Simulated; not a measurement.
# In2Ir4Ce2, a composed functional: a self-consistent calculation at fixed positions

Program: an electronic-structure code (development build), plane waves with its own PAW datasets. The cell is a known structure type with other elements put in, then strained and with its atoms displaced. It was generated, and needn't be a real material.

## Input

Lengths are in Å, energies in eV and positions fractional. Keys for the starting density, mixing and convergence are left out.

```yaml
crystal:
  lattice:
    - [4.35345, 0.107372, -0.071133]
    - [1.941194, -9.553547, 0.057858]
    - [0.071594, 0.042866, -4.215498]
  atoms:
    - { symbol: In, position: [0.327758, 0.357811, 0.757832] }
    - { symbol: In, position: [0.665459, 0.645924, 0.255079] }
    - { symbol: Ir, position: [0.770126, 0.485827, 0.746045] }
    - { symbol: Ir, position: [0.234535, 0.508178, 0.251785] }
    - { symbol: Ce, position: [0.086868, 0.797247, 0.751978] }
    - { symbol: Ce, position: [0.895859, 0.197173, 0.269282] }
    - { symbol: Ir, position: [0.45746, 0.085191, 0.763848] }
    - { symbol: Ir, position: [0.531177, 0.905884, 0.263851] }
kpoints:
  mp_grid: { grid: [4, 2, 4], shift: [0.5, 0.5, 0.0] }
magnetization:
  spin_polarized: false
scf:
  occupations: { method: fermi_dirac, width: 0.0109 }
  lower_state_search: "off"
hamiltonian:
  pseudopotentials: { kind: paw }
  xc:
    exchange: { pbe: { weight: 1.0, kappa: 0.573, mu: 0.2023 } }
    correlation: pbe
basis:
  ecutwfc: 420
```

## Result

- Free energy: -71860.2391 eV per cell, -8982.5299 eV per atom (its zero depends on the PAW datasets)
- Energy extrapolated to zero smearing: -71860.2368 eV per cell
- Valence electrons: 118
- k-points at the start of the run: 16
- Spin: not polarised

Electrons near each atom are the smooth valence density's integral over a sphere (radii in Å: In 1.40, Ir 1.40, Ce 1.40). The spheres may overlap, only waves up to 11 Å⁻¹ are summed, and the values aren't ionic charges.

| Atom | Electrons |
|---|---|
| In 1 | 12.10 |
| In 2 | 12.07 |
| Ir 3 | 16.06 |
| Ir 4 | 16.07 |
| Ce 5 | 9.21 |
| Ce 6 | 9.20 |
| Ir 7 | 15.85 |
| Ir 8 | 15.90 |

Long-wave Fourier components of the smooth valence density, as its integral over the cell times exp(-iG·r), in electrons:

| h k l | d, Å | Re | Im |
|---|---|---|---|
| 0 1 0 | 9.597 | -13.3 | 0.45 |
| 0 2 0 | 4.799 | 21.1 | 1.35 |
| 1 0 0 | 4.285 | -20.0 | -0.50 |
| 0 0 1 | 4.213 | -1.08 | 0.04 |
| 1 1 0 | 4.197 | -21.6 | -0.82 |
| 0 1 -1 | 3.885 | -16.8 | -0.93 |
| 0 1 1 | 3.832 | 17.0 | -0.84 |
| 1 -1 0 | 3.680 | -6.77 | 0.47 |
| 1 2 0 | 3.517 | -2.16 | -1.71 |
| 0 3 0 | 3.199 | -16.9 | -2.35 |
| 0 2 -1 | 3.196 | 5.44 | -1.75 |
| 0 2 1 | 3.137 | -5.04 | 0.41 |
| 1 0 1 | 3.061 | 2.65 | -0.40 |
| 1 1 1 | 3.015 | -6.52 | 0.79 |

This state isn't known to be the ground state.
